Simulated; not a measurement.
# ZrRuO3, r2SCAN0: a self-consistent calculation at fixed positions

Program: an electronic-structure code (development build), plane waves with its own PAW datasets. The cell is a known structure type with other elements put in, at an estimated volume. It was generated, and needn't be a real material.

## Input

Lengths are in Å, energies in eV and positions fractional. Keys for the starting density, mixing and convergence are left out.

```yaml
crystal:
  lattice:
    - [3.733868, 0.0, 0.0]
    - [0.0, 3.733868, 0.0]
    - [0.0, 0.0, 3.733868]
  atoms:
    - { symbol: Zr, position: [0.0, 0.0, 0.0] }
    - { symbol: Ru, position: [0.5, 0.5, 0.5], spin: 2.0 }
    - { symbol: O, position: [0.5, 0.0, 0.0] }
    - { symbol: O, position: [0.0, 0.5, 0.0] }
    - { symbol: O, position: [0.0, 0.0, 0.5] }
kpoints:
  mp_grid: { grid: [3, 3, 3], shift: [0, 0, 0] }
magnetization:
  spin_polarized: true
scf:
  occupations: { method: fermi_dirac }
hamiltonian:
  pseudopotentials: { kind: paw }
  xc: r2scan0
basis:
  ecutwfc: 500
```

## Result

- Free energy: -11786.1693 eV per cell, -2357.2339 eV per atom (its zero depends on the PAW datasets)
- Energy extrapolated to zero smearing: -11786.1692 eV per cell
- Valence electrons: 46
- Spin: collinear
- Total spin moment of the cell: about 4.0 μB

Electrons near each atom are the smooth valence density's integral over a sphere (radii in Å: Zr 1.40, Ru 1.40, O 0.95). The spheres may overlap, only waves up to 11 Å⁻¹ are summed, and the values aren't ionic charges. The spin moments are the program's own, from other spheres that don't overlap.

| Atom | Electrons | Spin moment, μB |
|---|---|---|
| Zr 1 | 12.40 | -0.01 |
| Ru 2 | 14.29 | 3.29 |
| O 3 | 6.03 | 0.13 |
| O 4 | 6.02 | 0.14 |
| O 5 | 6.03 | 0.13 |

Long-wave Fourier components of the smooth valence density, as its integral over the cell times exp(-iG·r), in electrons:

| h k l | d, Å | Re | Im |
|---|---|---|---|
| 0 0 1 | 3.734 | 1.34 | 0.00 |
| 0 1 0 | 3.734 | 1.21 | 0.00 |
| 1 0 0 | 3.734 | 1.34 | 0.00 |
| 0 1 1 | 2.640 | 9.41 | 0.00 |
| 0 1 -1 | 2.640 | 9.41 | 0.00 |
| 1 0 1 | 2.640 | 9.25 | 0.00 |
| 1 0 -1 | 2.640 | 9.25 | 0.00 |
| 1 1 0 | 2.640 | 9.41 | 0.00 |
| 1 -1 0 | 2.640 | 9.41 | 0.00 |
| 1 1 1 | 2.156 | -13.2 | 0.00 |
| 1 1 -1 | 2.156 | -13.2 | 0.00 |
| 1 -1 1 | 2.156 | -13.2 | 0.00 |
| 1 -1 -1 | 2.156 | -13.2 | 0.00 |
| 0 0 2 | 1.867 | 16.5 | 0.00 |

This state isn't known to be the ground state.
